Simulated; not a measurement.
# Ca4Zn2As4, a composed functional: a self-consistent calculation at fixed positions

Program: an electronic-structure code (development build), plane waves with its own PAW datasets. The cell is a known structure type with other elements put in, then strained and with its atoms displaced. It was generated, and needn't be a real material.

## Input

Lengths are in Å, energies in eV and positions fractional. Keys for the starting density, mixing and convergence are left out.

```yaml
crystal:
  lattice:
    - [4.14152, -0.142653, -0.037399]
    - [2.343526, -8.252698, 0.153298]
    - [0.061881, 0.148837, -7.148244]
  atoms:
    - { symbol: Ca, position: [0.312908, 0.403617, 0.43255] }
    - { symbol: Ca, position: [0.720436, 0.585223, 0.936907] }
    - { symbol: Ca, position: [0.498674, 0.046706, 0.766284] }
    - { symbol: Ca, position: [0.507861, 0.929475, 0.281132] }
    - { symbol: Zn, position: [0.082437, 0.812489, 0.614857] }
    - { symbol: Zn, position: [0.926194, 0.186522, 0.103459] }
    - { symbol: As, position: [0.075143, 0.872851, 0.973498] }
    - { symbol: As, position: [0.9308, 0.126563, 0.478031] }
    - { symbol: As, position: [0.350141, 0.36967, 0.017791] }
    - { symbol: As, position: [0.692474, 0.650803, 0.502298] }
kpoints:
  mp_grid: { grid: [5, 3, 3], shift: [0.5, 0.0, 0.0] }
magnetization:
  spin_polarized: false
scf:
  occupations: { method: fermi_dirac }
  lower_state_search: "off"
hamiltonian:
  pseudopotentials: { kind: paw }
  xc:
    exchange: { pbe: { weight: 1.0, kappa: 1.038, mu: 0.2065 } }
    correlation: { pbe: { weight: 1.0, beta: 0.0686 } }
basis:
  ecutwfc: 420
```

## Result

- Free energy: -33305.1186 eV per cell, -3330.5119 eV per atom (its zero depends on the PAW datasets)
- Energy extrapolated to zero smearing: -33305.1184 eV per cell
- Valence electrons: 124
- k-points at the start of the run: 23
- Spin: not polarised

Electrons near each atom are the smooth valence density's integral over a sphere (radii in Å: Ca 1.40, Zn 1.40, As 1.40). The spheres may overlap, only waves up to 11 Å⁻¹ are summed, and the values aren't ionic charges.

| Atom | Electrons |
|---|---|
| Ca 1 | 8.43 |
| Ca 2 | 8.45 |
| Ca 3 | 8.50 |
| Ca 4 | 8.53 |
| Zn 5 | 11.27 |
| Zn 6 | 11.16 |
| As 7 | 14.15 |
| As 8 | 14.13 |
| As 9 | 14.14 |
| As 10 | 14.17 |

Long-wave Fourier components of the smooth valence density, as its integral over the cell times exp(-iG·r), in electrons:

| h k l | d, Å | Re | Im |
|---|---|---|---|
| 0 1 0 | 8.162 | 12.2 | 1.93 |
| 0 0 1 | 7.143 | -0.35 | -0.45 |
| 0 1 -1 | 5.493 | 12.1 | -11.6 |
| 0 1 1 | 5.264 | -16.2 | -7.75 |
| 0 2 0 | 4.081 | -2.80 | 2.48 |
| 1 1 0 | 4.074 | 11.7 | 0.62 |
| 1 0 0 | 3.944 | 9.41 | 1.34 |
| 0 2 -1 | 3.610 | 0.33 | 21.0 |
| 0 0 2 | 3.571 | 43.8 | -0.89 |
| 1 1 1 | 3.553 | -2.33 | 8.77 |
| 1 1 -1 | 3.526 | 10.3 | 7.84 |
| 1 0 1 | 3.496 | 0.70 | -9.80 |
| 0 2 1 | 3.480 | 5.64 | 23.0 |
| 1 0 -1 | 3.410 | -1.80 | -13.0 |

This state isn't known to be the ground state.
